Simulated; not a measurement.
# F6FeSn, r2SCAN: a self-consistent calculation at fixed positions

Program: an electronic-structure code (development build), plane waves with its own PAW datasets. The cell matches entry 1537432 of the Crystallography Open Database, at 1.029 times its volume per atom.

## Input

Lengths are in Å, energies in eV and positions fractional. Keys for the starting density, mixing and convergence are left out.

```yaml
crystal:
  lattice:
    - [2.6605935, 1.53609643, 4.73320089]
    - [-2.6605935, 1.53609643, 4.73320089]
    - [0.0, -3.07219287, 4.73320089]
  atoms:
    - { symbol: F, position: [0.421, 0.809, 0.019] }
    - { symbol: F, position: [0.019, 0.421, 0.809] }
    - { symbol: F, position: [0.809, 0.019, 0.421] }
    - { symbol: F, position: [0.579, 0.191, 0.981] }
    - { symbol: F, position: [0.981, 0.579, 0.191] }
    - { symbol: F, position: [0.191, 0.981, 0.579] }
    - { symbol: Fe, position: [0.5, 0.5, 0.5] }
    - { symbol: Sn, position: [0.0, 0.0, 0.0] }
kpoints:
  mp_grid: { grid: [4, 4, 4], shift: [0.5, 0.5, 0.5] }
magnetization:
  spin_polarized: true
scf:
  occupations: { method: fermi_dirac }
hamiltonian:
  pseudopotentials: { kind: paw }
  xc: r2scan
basis:
  ecutwfc: 500
```

## Result

- Free energy: -15384.1138 eV per cell, -1923.0142 eV per atom (its zero depends on the PAW datasets)
- Energy extrapolated to zero smearing: -15384.1120 eV per cell
- Valence electrons: 72
- k-points at the start of the run: 32 (the crystal's symmetry wasn't imposed)
- Spin: collinear
- Total spin moment of the cell: about 4.0 μB

Electrons near each atom are the smooth valence density's integral over a sphere (radii in Å: F 0.96, Fe 1.40, Sn 1.40). The spheres may overlap, only waves up to 11 Å⁻¹ are summed, and the values aren't ionic charges. The spin moments are the program's own, from other spheres that don't overlap.

| Atom | Electrons | Spin moment, μB |
|---|---|---|
| F 1 | 6.70 | 0.02 |
| F 2 | 6.70 | 0.01 |
| F 3 | 6.71 | 0.02 |
| F 4 | 6.70 | 0.02 |
| F 5 | 6.70 | 0.01 |
| F 6 | 6.71 | 0.02 |
| Fe 7 | 14.35 | 3.70 |
| Sn 8 | 12.49 | 0.00 |

Long-wave Fourier components of the smooth valence density, as its integral over the cell times exp(-iG·r), in electrons:

| h k l | d, Å | Re | Im |
|---|---|---|---|
| 1 1 1 | 4.733 | -2.53 | 0.00 |
| 0 0 1 | 4.383 | 3.15 | 0.00 |
| 0 1 0 | 4.383 | 3.11 | 0.00 |
| 1 0 0 | 4.383 | 3.16 | 0.00 |
| 1 1 0 | 3.865 | 17.7 | 0.00 |
| 0 1 1 | 3.865 | 17.8 | 0.00 |
| 1 0 1 | 3.865 | 17.8 | 0.00 |
| 1 1 2 | 2.812 | 21.9 | 0.00 |
| 1 2 1 | 2.812 | 22.0 | 0.00 |
| 2 1 1 | 2.812 | 21.9 | 0.00 |
| 0 1 -1 | 2.661 | 4.24 | 0.00 |
| 1 0 -1 | 2.661 | 4.15 | 0.00 |
| 1 -1 0 | 2.661 | 4.25 | 0.00 |
| 2 2 1 | 2.418 | -7.82 | 0.00 |

This state isn't known to be the ground state.
